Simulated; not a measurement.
# Tl2K2O2, a composed functional: a self-consistent calculation at fixed positions

Program: an electronic-structure code (development build), plane waves with its own PAW datasets. The cell is strained, with displaced atoms. It was generated, and needn't be a real material. It carries a charge of +1 e.

## Input

Lengths are in Å, energies in eV and positions fractional. Keys for the starting density, mixing and convergence are left out.

```yaml
crystal:
  lattice:
    - [-0.049701, 3.50979, -0.015295]
    - [6.40866, -1.843219, 0.092319]
    - [1.691813, 0.000953, -6.149697]
  atoms:
    - { symbol: Tl, position: [0.351118, 0.728175, 0.8561] }
    - { symbol: Tl, position: [0.647758, 0.280377, 0.162535] }
    - { symbol: K, position: [0.126038, 0.239867, 0.666192] }
    - { symbol: K, position: [0.816207, 0.72779, 0.339242] }
    - { symbol: O, position: [0.811857, 0.515985, 0.741344] }
    - { symbol: O, position: [0.242165, 0.478567, 0.262848] }
kpoints:
  mp_grid: { grid: [4, 2, 2], shift: [0, 0, 0] }
magnetization:
  spin_polarized: false
scf:
  occupations: { method: fermi_dirac }
hamiltonian:
  pseudopotentials: { kind: paw }
  xc:
    exchange: pbe
    correlation: pbe
    exx: { coeff: 0.402, omega: 0.253 }
total_charge: 1
basis:
  ecutwfc: 420
```

## Result

The hybrid ran on the mesh above. Its free energy and density were then corrected to a 5×3×3 mesh, by adding the change that a PBE run showed between the two meshes.

- Free energy: -27117.1945 eV per cell, -4519.5324 eV per atom (its zero depends on the PAW datasets)
- Valence electrons: 55
- k-points at the start of the run: 12
- Spin: not polarised

Electrons near each atom are the smooth valence density's integral over a sphere (radii in Å: Tl 1.40, K 1.40, O 0.95). The spheres may overlap, only waves up to 11 Å⁻¹ are summed, and the values aren't ionic charges.

| Atom | Electrons |
|---|---|
| Tl 1 | 11.13 |
| Tl 2 | 11.11 |
| K 3 | 7.86 |
| K 4 | 7.91 |
| O 5 | 5.52 |
| O 6 | 5.56 |

Long-wave Fourier components of the smooth valence density, as the integral over the cell of the density times exp(-iG·r), in electrons:

| h k l | d, Å | Re | Im |
|---|---|---|---|
| 0 1 0 | 6.176 | -15.6 | -0.13 |
| 0 0 1 | 6.171 | 3.84 | -0.54 |
| 0 1 1 | 5.049 | -6.22 | 2.57 |
| 0 1 -1 | 3.901 | 4.34 | -0.75 |
| 1 -1 0 | 3.401 | -2.79 | 0.63 |
| 1 0 0 | 3.350 | -0.99 | 0.74 |
| 0 2 1 | 3.091 | 2.03 | 1.43 |
| 0 1 2 | 3.090 | -12.1 | 1.11 |
| 0 2 0 | 3.088 | -14.6 | -1.02 |
| 0 0 2 | 3.086 | -19.0 | 1.01 |
| 1 -1 -1 | 3.060 | -5.40 | 1.94 |
| 1 0 1 | 3.042 | -0.47 | 2.11 |
| 1 -1 1 | 2.904 | -13.6 | -1.94 |
| 1 0 -1 | 2.854 | -14.3 | -3.98 |

This state isn't known to be the ground state.
